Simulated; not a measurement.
# Li4SnZnCaMg2Ge2, r2SCAN: a self-consistent calculation at fixed positions

Program: an electronic-structure code (development build), plane waves with its own PAW datasets. The cell is a stack of two films. It was generated, and needn't be a real material.

## Input

Lengths are in Å, energies in eV and positions fractional. Keys for the starting density, mixing and convergence are left out.

```yaml
crystal:
  lattice:
    - [4.497344, -0.02462, 0.015008]
    - [-2.22735, -3.903889, -0.010067]
    - [0.041005, 0.008085, 12.467496]
  atoms:
    - { symbol: Li, position: [0.274453, 0.427166, 0.213281] }
    - { symbol: Li, position: [0.544305, 0.038671, 0.040069] }
    - { symbol: Sn, position: [0.897617, 0.751959, 0.144082] }
    - { symbol: Zn, position: [0.626436, 0.106396, 0.293439] }
    - { symbol: Ca, position: [0.087341, 0.927557, 0.88945] }
    - { symbol: Mg, position: [0.175972, 0.940618, 0.608454] }
    - { symbol: Mg, position: [0.804621, 0.354101, 0.499066] }
    - { symbol: Li, position: [0.44096, 0.602998, 0.416527] }
    - { symbol: Li, position: [0.503885, 0.651639, 0.691969] }
    - { symbol: Ge, position: [0.163051, 0.948595, 0.418199] }
    - { symbol: Ge, position: [0.744255, 0.274189, 0.687048] }
kpoints:
  mp_grid: { grid: [5, 5, 2], shift: [0.0, 0.0, 0.5] }
magnetization:
  spin_polarized: false
scf:
  occupations: { method: methfessel_paxton, width: 0.2959 }
  lower_state_search: "off"
hamiltonian:
  pseudopotentials: { kind: paw }
  xc: r2scan
basis:
  ecutwfc: 500
```

## Result

- Free energy: -24465.5786 eV per cell, -2224.1435 eV per atom (its zero depends on the PAW datasets)
- Energy extrapolated to zero smearing: -24465.5833 eV per cell
- Valence electrons: 96
- k-points at the start of the run: 25
- Spin: not polarised

Electrons near each atom are the smooth valence density's integral over a sphere (radii in Å: Li 1.40, Sn 1.40, Zn 1.40, Ca 1.40, Mg 1.40, Ge 1.40). The spheres may overlap, only waves up to 11 Å⁻¹ are summed, and the values aren't ionic charges.

| Atom | Electrons |
|---|---|
| Li 1 | 2.79 |
| Li 2 | 2.63 |
| Sn 3 | 12.26 |
| Zn 4 | 11.20 |
| Ca 5 | 8.30 |
| Mg 6 | 9.25 |
| Mg 7 | 9.25 |
| Li 8 | 2.99 |
| Li 9 | 2.91 |
| Ge 10 | 13.21 |
| Ge 11 | 13.14 |

Long-wave Fourier components of the smooth valence density, as its integral over the cell times exp(-iG·r), in electrons:

| h k l | d, Å | Re | Im |
|---|---|---|---|
| 0 0 1 | 12.467 | -22.0 | -6.11 |
| 0 0 2 | 6.234 | -2.98 | -6.80 |
| 0 0 3 | 4.156 | 2.41 | -3.36 |
| 1 0 0 | 3.918 | 12.0 | 9.14 |
| 0 1 0 | 3.916 | 22.2 | -2.36 |
| 1 -1 0 | 3.882 | -13.6 | -30.2 |
| 1 0 1 | 3.744 | 1.69 | 4.61 |
| 0 1 -1 | 3.737 | -11.5 | 17.0 |
| 0 1 1 | 3.735 | 4.74 | 8.04 |
| 1 0 -1 | 3.733 | 0.58 | -0.71 |
| 1 -1 1 | 3.713 | 15.8 | 3.48 |
| 1 -1 -1 | 3.699 | 13.4 | 11.6 |
| 1 0 2 | 3.325 | 23.3 | -14.4 |
| 0 1 -2 | 3.318 | 0.37 | -4.30 |

This state isn't known to be the ground state.
